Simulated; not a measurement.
# F6TiRb2K, r2SCAN: a self-consistent calculation at fixed positions

Program: an electronic-structure code (development build), plane waves with its own PAW datasets. The cell is strained, with displaced atoms. It was generated, and needn't be a real material.

## Input

Lengths are in Å, energies in eV and positions fractional. Keys for the starting density, mixing and convergence are left out.

```yaml
crystal:
  lattice:
    - [-0.001405, 4.483811, 4.482226]
    - [4.477302, 0.001845, 4.478976]
    - [4.481329, 4.484589, -0.002182]
  atoms:
    - { symbol: F, position: [0.780716, 0.218693, 0.224068] }
    - { symbol: F, position: [0.216311, 0.77729, 0.221062] }
    - { symbol: F, position: [0.223685, 0.781701, 0.783863] }
    - { symbol: F, position: [0.776588, 0.214067, 0.782262] }
    - { symbol: F, position: [0.222626, 0.223447, 0.775992] }
    - { symbol: F, position: [0.775675, 0.778386, 0.225462] }
    - { symbol: Ti, position: [0.998903, 0.004403, 0.002596] }
    - { symbol: Rb, position: [0.239884, 0.253077, 0.250466] }
    - { symbol: Rb, position: [0.749865, 0.748483, 0.752396] }
    - { symbol: K, position: [0.496322, 0.493865, 0.506126] }
kpoints:
  mp_grid: { grid: [4, 4, 4], shift: [0.0, 0.0, 0.0] }
magnetization:
  spin_polarized: false
scf:
  occupations: { method: fermi_dirac }
  lower_state_search: "off"
hamiltonian:
  pseudopotentials: { kind: paw }
  xc: r2scan
basis:
  ecutwfc: 500
```

## Result

- Free energy: -15476.7895 eV per cell, -1547.6790 eV per atom (its zero depends on the PAW datasets)
- Energy extrapolated to zero smearing: -15476.6564 eV per cell
- Valence electrons: 81
- k-points at the start of the run: 36
- Spin: not polarised

Electrons near each atom are the smooth valence density's integral over a sphere (radii in Å: F 0.96, Ti 1.40, Rb 1.40, K 1.40). The spheres may overlap, only waves up to 11 Å⁻¹ are summed, and the values aren't ionic charges.

| Atom | Electrons |
|---|---|
| F 1 | 6.75 |
| F 2 | 6.75 |
| F 3 | 6.75 |
| F 4 | 6.75 |
| F 5 | 6.75 |
| F 6 | 6.74 |
| Ti 7 | 11.56 |
| Rb 8 | 7.45 |
| Rb 9 | 7.45 |
| K 10 | 7.93 |

Long-wave Fourier components of the smooth valence density, as the integral over the cell of the density times exp(-iG·r), in electrons:

| h k l | d, Å | Re | Im |
|---|---|---|---|
| 0 0 1 | 5.178 | 9.65 | 0.02 |
| 1 0 0 | 5.176 | 9.93 | -0.04 |
| 1 1 1 | 5.174 | 9.66 | -0.52 |
| 0 1 0 | 5.171 | 9.78 | -0.46 |
| 1 0 1 | 4.483 | 17.4 | -1.10 |
| 1 1 0 | 4.482 | 17.1 | 0.34 |
| 0 1 1 | 4.480 | 17.4 | 0.17 |
| 1 0 -1 | 3.170 | 11.6 | 1.02 |
| 2 1 1 | 3.170 | 11.7 | -0.81 |
| 1 1 2 | 3.170 | 12.0 | -0.12 |
| 0 1 -1 | 3.169 | 11.8 | 0.25 |
| 1 -1 0 | 3.168 | 11.9 | 0.82 |
| 1 2 1 | 3.167 | 11.8 | 1.27 |
| 1 0 2 | 2.704 | -0.34 | -0.08 |

This state isn't known to be the ground state.
